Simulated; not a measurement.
# Si16C15B, r2SCAN: a self-consistent calculation at fixed positions

Program: an electronic-structure code (development build), plane waves with its own PAW datasets. The cell is a crystal's, with a point defect. It was generated, and needn't be a real material.

## Input

Lengths are in Å, energies in eV and positions fractional. Keys for the starting density, mixing and convergence are left out.

```yaml
crystal:
  lattice:
    - [6.15679586, 0.0, 0.0]
    - [-3.07839793, 5.33194162, 0.0]
    - [0.0, 0.0, 9.94322532]
  atoms:
    - { symbol: Si, position: [0.166666667, 0.833333333, 0.0] }
    - { symbol: Si, position: [0.166666667, 0.833333333, 0.5] }
    - { symbol: Si, position: [0.18877381, 0.344386905, 0.004012447] }
    - { symbol: Si, position: [0.166666667, 0.333333333, 0.5] }
    - { symbol: Si, position: [0.655613095, 0.81122619, 0.004012447] }
    - { symbol: Si, position: [0.666666667, 0.833333333, 0.5] }
    - { symbol: Si, position: [0.655613095, 0.344386905, 0.004012447] }
    - { symbol: Si, position: [0.666666667, 0.333333333, 0.5] }
    - { symbol: Si, position: [0.333333333, 0.666666667, 0.25] }
    - { symbol: Si, position: [0.333333333, 0.666666667, 0.75] }
    - { symbol: Si, position: [0.333333333, 0.166666667, 0.25] }
    - { symbol: Si, position: [0.333333333, 0.166666667, 0.75] }
    - { symbol: Si, position: [0.833333333, 0.666666667, 0.25] }
    - { symbol: Si, position: [0.833333333, 0.666666667, 0.75] }
    - { symbol: Si, position: [0.833333333, 0.166666667, 0.25] }
    - { symbol: Si, position: [0.833333333, 0.166666667, 0.73748466] }
    - { symbol: C, position: [0.166666667, 0.833333333, 0.1895] }
    - { symbol: C, position: [0.166666667, 0.833333333, 0.6895] }
    - { symbol: C, position: [0.166666667, 0.333333333, 0.1895] }
    - { symbol: C, position: [0.166666667, 0.333333333, 0.6895] }
    - { symbol: C, position: [0.666666667, 0.833333333, 0.1895] }
    - { symbol: C, position: [0.666666667, 0.833333333, 0.6895] }
    - { symbol: C, position: [0.666666667, 0.333333333, 0.1895] }
    - { symbol: C, position: [0.666666667, 0.333333333, 0.6895] }
    - { symbol: C, position: [0.333333333, 0.666666667, 0.4395] }
    - { symbol: C, position: [0.333333333, 0.666666667, 0.9395] }
    - { symbol: C, position: [0.333333333, 0.166666667, 0.4395] }
    - { symbol: C, position: [0.333333333, 0.166666667, 0.9395] }
    - { symbol: C, position: [0.833333333, 0.666666667, 0.4395] }
    - { symbol: C, position: [0.833333333, 0.666666667, 0.9395] }
    - { symbol: C, position: [0.833333333, 0.166666667, 0.4395] }
    - { symbol: B, position: [0.833333333, 0.166666667, 0.9395], spin: 1.0 }
kpoints:
  mp_grid: { grid: [4, 4, 2], shift: [0.0, 0.0, 0.5] }
magnetization:
  spin_polarized: true
scf:
  occupations: { method: fermi_dirac }
hamiltonian:
  pseudopotentials: { kind: paw }
  xc: r2scan
basis:
  ecutwfc: 500
```

## Result

- Free energy: -14162.9334 eV per cell, -442.5917 eV per atom (its zero depends on the PAW datasets)
- Energy extrapolated to zero smearing: -14162.8855 eV per cell
- Valence electrons: 127
- k-points at the start of the run: 5
- Spin: collinear, with every site's spin moment under 0.01 μB

Electrons near each atom are the smooth valence density's integral over a sphere (radii in Å: Si 1.40, C 1.06, B 1.15). The spheres may overlap, only waves up to 11 Å⁻¹ are summed, and the values aren't ionic charges.

| Atom | Electrons |
|---|---|
| Si 1 | 4.54 |
| Si 2 | 4.58 |
| Si 3 | 4.64 |
| Si 4 | 4.59 |
| Si 5 | 4.64 |
| Si 6 | 4.59 |
| Si 7 | 4.64 |
| Si 8 | 4.59 |
| Si 9 | 4.59 |
| Si 10 | 4.56 |
| Si 11 | 4.59 |
| Si 12 | 4.56 |
| Si 13 | 4.59 |
| Si 14 | 4.56 |
| Si 15 | 4.55 |
| Si 16 | 4.64 |
| C 17 | 4.32 |
| C 18 | 4.32 |
| C 19 | 4.34 |
| C 20 | 4.34 |
| C 21 | 4.34 |
| C 22 | 4.34 |
| C 23 | 4.34 |
| C 24 | 4.34 |
| C 25 | 4.32 |
| C 26 | 4.36 |
| C 27 | 4.32 |
| C 28 | 4.36 |
| C 29 | 4.32 |
| C 30 | 4.36 |
| C 31 | 4.33 |
| B 32 | 3.30 |

Long-wave Fourier components of the smooth valence density, as its integral over the cell times exp(-iG·r), in electrons:

| h k l | d, Å | Re | Im |
|---|---|---|---|
| 0 0 1 | 9.943 | -1.18 | -0.62 |
| 1 0 0 | 5.332 | -1.08 | -1.10 |
| 1 -1 0 | 5.332 | 1.08 | -1.10 |
| 0 1 0 | 5.332 | -1.08 | 1.10 |
| 0 0 2 | 4.972 | -0.65 | -1.38 |
| 1 0 1 | 4.699 | -0.73 | -1.27 |
| 1 0 -1 | 4.699 | -1.33 | -1.04 |
| 1 -1 1 | 4.699 | 1.33 | -1.04 |
| 1 -1 -1 | 4.699 | 0.73 | -1.27 |
| 0 1 1 | 4.699 | -1.33 | 1.04 |
| 0 1 -1 | 4.699 | -0.73 | 1.27 |
| 1 0 2 | 3.636 | 0.11 | -1.17 |
| 1 0 -2 | 3.636 | -1.52 | -0.41 |
| 1 -1 2 | 3.636 | 1.52 | -0.41 |

This state isn't known to be the ground state.
